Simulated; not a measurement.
# ReNiO6Sr2N, PBEsol: a self-consistent calculation at fixed positions

Program: an electronic-structure code (development build), plane waves with its own PAW datasets. The cell is a crystal's, with a point defect. It was generated, and needn't be a real material.

## Input

Lengths are in Å, energies in eV and positions fractional. Keys for the starting density, mixing and convergence are left out.

```yaml
crystal:
  lattice:
    - [-0.008088, 6.115254, 0.013092]
    - [5.636028, -0.008088, 0.239174]
    - [2.643213, 3.044236, -3.926576]
  atoms:
    - { symbol: Re, position: [0.500594, 0.497994, 0.997886] }
    - { symbol: Ni, position: [0.001086, 0.999872, 0.000538] }
    - { symbol: O, position: [0.22602, 0.287398, 0.997289] }
    - { symbol: O, position: [0.286269, 0.773321, 0.999166] }
    - { symbol: O, position: [0.772269, 0.708482, 0.002985] }
    - { symbol: O, position: [0.712377, 0.228315, 0.001644] }
    - { symbol: O, position: [0.257726, 0.257565, 0.488459] }
    - { symbol: O, position: [0.744379, 0.741363, 0.513033] }
    - { symbol: Sr, position: [0.749012, 0.251468, 0.500351] }
    - { symbol: Sr, position: [0.248362, 0.746167, 0.49859] }
    - { symbol: "N", position: [0.826786, 0.92946, 0.893694] }
kpoints:
  mp_grid: { grid: [4, 4, 5], shift: [0.5, 0.0, 0.5] }
magnetization:
  spin_polarized: false
scf:
  occupations: { method: fermi_dirac }
  lower_state_search: "off"
hamiltonian:
  pseudopotentials: { kind: paw }
  xc: pbesol
basis:
  ecutwfc: 420
```

## Result

- Free energy: -27267.9296 eV per cell, -2478.9027 eV per atom (its zero depends on the PAW datasets)
- Energy extrapolated to zero smearing: -27267.8402 eV per cell
- Valence electrons: 94
- k-points at the start of the run: 40
- Spin: not polarised

Electrons near each atom are the smooth valence density's integral over a sphere (radii in Å: Re 1.40, Ni 1.38, O 0.95, Sr 1.40, N 1.02). The spheres may overlap, only waves up to 11 Å⁻¹ are summed, and the values aren't ionic charges.

| Atom | Electrons |
|---|---|
| Re 1 | 14.09 |
| Ni 2 | 18.56 |
| O 3 | 5.60 |
| O 4 | 5.60 |
| O 5 | 6.53 |
| O 6 | 5.62 |
| O 7 | 5.62 |
| O 8 | 5.64 |
| Sr 9 | 8.05 |
| Sr 10 | 7.99 |
| N 11 | 6.57 |

Long-wave Fourier components of the smooth valence density, as its integral over the cell times exp(-iG·r), in electrons:

| h k l | d, Å | Re | Im |
|---|---|---|---|
| 1 0 0 | 4.888 | 4.99 | 3.41 |
| 1 0 1 | 4.866 | 2.41 | 3.55 |
| 0 1 0 | 4.809 | 6.39 | 1.25 |
| 0 1 1 | 4.442 | 5.51 | 3.14 |
| 1 -1 0 | 4.145 | 25.7 | 1.95 |
| 1 1 1 | 4.132 | 20.8 | 2.78 |
| 0 0 1 | 4.042 | 26.4 | 2.54 |
| 2 0 1 | 3.058 | 20.6 | 0.62 |
| 1 1 0 | 2.988 | 21.7 | 3.30 |
| 1 -1 1 | 2.983 | 21.6 | 3.08 |
| 1 -1 -1 | 2.812 | 23.0 | -0.45 |
| 0 2 1 | 2.811 | 22.1 | 3.58 |
| 1 1 2 | 2.800 | 17.1 | 1.03 |
| 2 1 1 | 2.580 | -2.72 | -0.41 |

This state isn't known to be the ground state.
